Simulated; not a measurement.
# O7Zn2V2, r2SCAN: a self-consistent calculation at fixed positions

Program: an electronic-structure code (development build), plane waves with its own PAW datasets. The cell is strained, with displaced atoms. It was generated, and needn't be a real material.

## Input

Lengths are in Å, energies in eV and positions fractional. Keys for the starting density, mixing and convergence are left out.

```yaml
crystal:
  lattice:
    - [3.51983082, 4.32422511, 0.00451345]
    - [3.53486738, -4.33657663, 0.01112617]
    - [1.5949147, 0.00093319, -4.86801236]
  atoms:
    - { symbol: O, position: [0.40903326, 0.37983629, 0.79231161] }
    - { symbol: O, position: [0.60334033, 0.55966319, 0.2105897] }
    - { symbol: O, position: [0.35722635, 0.08071085, 0.29212803] }
    - { symbol: O, position: [0.93990807, 0.64669237, 0.69706881] }
    - { symbol: O, position: [0.63730466, 0.93592251, 0.71249416] }
    - { symbol: O, position: [0.05538577, 0.35975292, 0.28337864] }
    - { symbol: Zn, position: [0.32075788, 0.68183807, 0.49304824] }
    - { symbol: Zn, position: [0.68466967, 0.29813687, 0.47916985] }
    - { symbol: V, position: [0.21749404, 0.2151076, 0.09633312], spin: 2.0 }
    - { symbol: V, position: [0.77880252, 0.77421113, 0.91174161], spin: 2.0 }
    - { symbol: O, position: [0.98891179, 0.9994842, 0.97813845] }
kpoints:
  mp_grid: { grid: [4, 4, 4], shift: [0.0, 0.5, 0.0] }
magnetization:
  spin_polarized: true
scf:
  occupations: { method: fermi_dirac }
hamiltonian:
  pseudopotentials: { kind: paw }
  xc: r2scan
basis:
  ecutwfc: 500
```

## Result

- Free energy: -16469.9717 eV per cell, -1497.2702 eV per atom (its zero depends on the PAW datasets)
- Energy extrapolated to zero smearing: -16469.9717 eV per cell
- Valence electrons: 92
- k-points at the start of the run: 32
- Spin: collinear, with every site's spin moment under 0.01 μB

Electrons near each atom are the smooth valence density's integral over a sphere (radii in Å: O 0.95, Zn 1.40, V 1.40). The spheres may overlap, only waves up to 11 Å⁻¹ are summed, and the values aren't ionic charges.

| Atom | Electrons |
|---|---|
| O 1 | 5.76 |
| O 2 | 5.77 |
| O 3 | 5.87 |
| O 4 | 5.77 |
| O 5 | 5.78 |
| O 6 | 5.81 |
| Zn 7 | 10.83 |
| Zn 8 | 11.23 |
| V 9 | 15.46 |
| V 10 | 15.31 |
| O 11 | 5.83 |

Long-wave Fourier components of the smooth valence density, as the integral over the cell of the density times exp(-iG·r), in electrons:

| h k l | d, Å | Re | Im |
|---|---|---|---|
| 0 1 0 | 5.314 | -3.99 | -2.50 |
| 1 0 0 | 5.294 | -4.62 | 1.02 |
| 0 0 1 | 4.872 | -0.03 | -1.53 |
| 1 -1 0 | 4.330 | 16.3 | -1.71 |
| 0 1 1 | 4.127 | -6.15 | 2.40 |
| 1 0 1 | 4.123 | -2.31 | 1.09 |
| 1 1 0 | 3.354 | -7.28 | 1.36 |
| 1 1 1 | 3.276 | -41.0 | -2.73 |
| 1 -1 1 | 3.239 | 33.4 | 0.31 |
| 1 -1 -1 | 3.234 | 35.5 | -1.99 |
| 0 1 -1 | 3.221 | 27.1 | -2.32 |
| 1 0 -1 | 3.214 | 25.1 | -0.12 |
| 0 2 0 | 2.657 | -14.9 | -1.51 |
| 1 -2 0 | 2.655 | 11.6 | 0.91 |

This state isn't known to be the ground state.
